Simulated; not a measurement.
# W2Cd2O8, a composed functional: a self-consistent calculation at fixed positions

Program: an electronic-structure code (development build), plane waves with its own PAW datasets. The cell matches entry 1001751 of the Crystallography Open Database, at 0.972 times its volume per atom.

## Input

Lengths are in Å, energies in eV and positions fractional. Keys for the starting density, mixing and convergence are left out.

```yaml
crystal:
  lattice:
    - [4.98142665, 0.0, 0.0]
    - [0.0, 5.80428475, 0.0]
    - [-0.13317087, 0.0, 5.0218613]
  atoms:
    - { symbol: W, position: [0.0, 0.17847, 0.25] }
    - { symbol: W, position: [0.0, 0.82153, 0.75] }
    - { symbol: Cd, position: [0.5, 0.3027, 0.75] }
    - { symbol: Cd, position: [0.5, 0.6973, 0.25] }
    - { symbol: O, position: [0.242, 0.372, 0.384] }
    - { symbol: O, position: [0.758, 0.372, 0.116] }
    - { symbol: O, position: [0.758, 0.628, 0.616] }
    - { symbol: O, position: [0.242, 0.628, 0.884] }
    - { symbol: O, position: [0.202, 0.096, 0.951] }
    - { symbol: O, position: [0.798, 0.096, 0.549] }
    - { symbol: O, position: [0.798, 0.904, 0.049] }
    - { symbol: O, position: [0.202, 0.904, 0.451] }
kpoints:
  mp_grid: { grid: [4, 3, 4], shift: [0.5, 0.5, 0.5] }
magnetization:
  spin_polarized: false
scf:
  occupations: { method: fermi_dirac, width: 0.0216 }
  lower_state_search: "off"
hamiltonian:
  pseudopotentials: { kind: paw }
  xc:
    exchange: { pbe: { weight: 1.0, kappa: 0.823, mu: 0.1551 } }
    correlation: lyp
basis:
  ecutwfc: 420
```

## Result

- Free energy: -41459.9569 eV per cell, -3454.9964 eV per atom (its zero depends on the PAW datasets)
- Energy extrapolated to zero smearing: -41459.9569 eV per cell
- Valence electrons: 116
- k-points at the start of the run: 16
- Spin: not polarised

Electrons near each atom are the smooth valence density's integral over a sphere (radii in Å: W 1.40, Cd 1.40, O 0.95). The spheres may overlap, only waves up to 11 Å⁻¹ are summed, and the values aren't ionic charges.

| Atom | Electrons |
|---|---|
| W 1 | 13.85 |
| W 2 | 13.85 |
| Cd 3 | 18.74 |
| Cd 4 | 18.74 |
| O 5 | 5.79 |
| O 6 | 5.79 |
| O 7 | 5.79 |
| O 8 | 5.79 |
| O 9 | 5.81 |
| O 10 | 5.81 |
| O 11 | 5.81 |
| O 12 | 5.81 |

Long-wave Fourier components of the smooth valence density, as its integral over the cell times exp(-iG·r), in electrons:

| h k l | d, Å | Re | Im |
|---|---|---|---|
| 0 1 0 | 5.804 | 1.24 | 0.00 |
| 1 0 0 | 4.980 | -5.25 | 0.00 |
| 0 1 1 | 3.798 | 6.78 | 0.00 |
| 0 1 -1 | 3.798 | -6.78 | 0.00 |
| 1 1 0 | 3.779 | 21.7 | 0.00 |
| 1 -1 0 | 3.779 | 21.7 | 0.00 |
| 1 1 -1 | 3.049 | 38.5 | 0.00 |
| 1 -1 -1 | 3.049 | -38.5 | 0.00 |
| 1 1 1 | 2.991 | -37.3 | 0.00 |
| 1 -1 1 | 2.991 | 37.3 | 0.00 |
| 0 2 0 | 2.902 | -23.8 | 0.00 |
| 0 2 1 | 2.513 | -8.62 | 0.00 |
| 0 2 -1 | 2.513 | 8.62 | 0.00 |
| 0 0 2 | 2.511 | -20.4 | 0.00 |

This state isn't known to be the ground state.
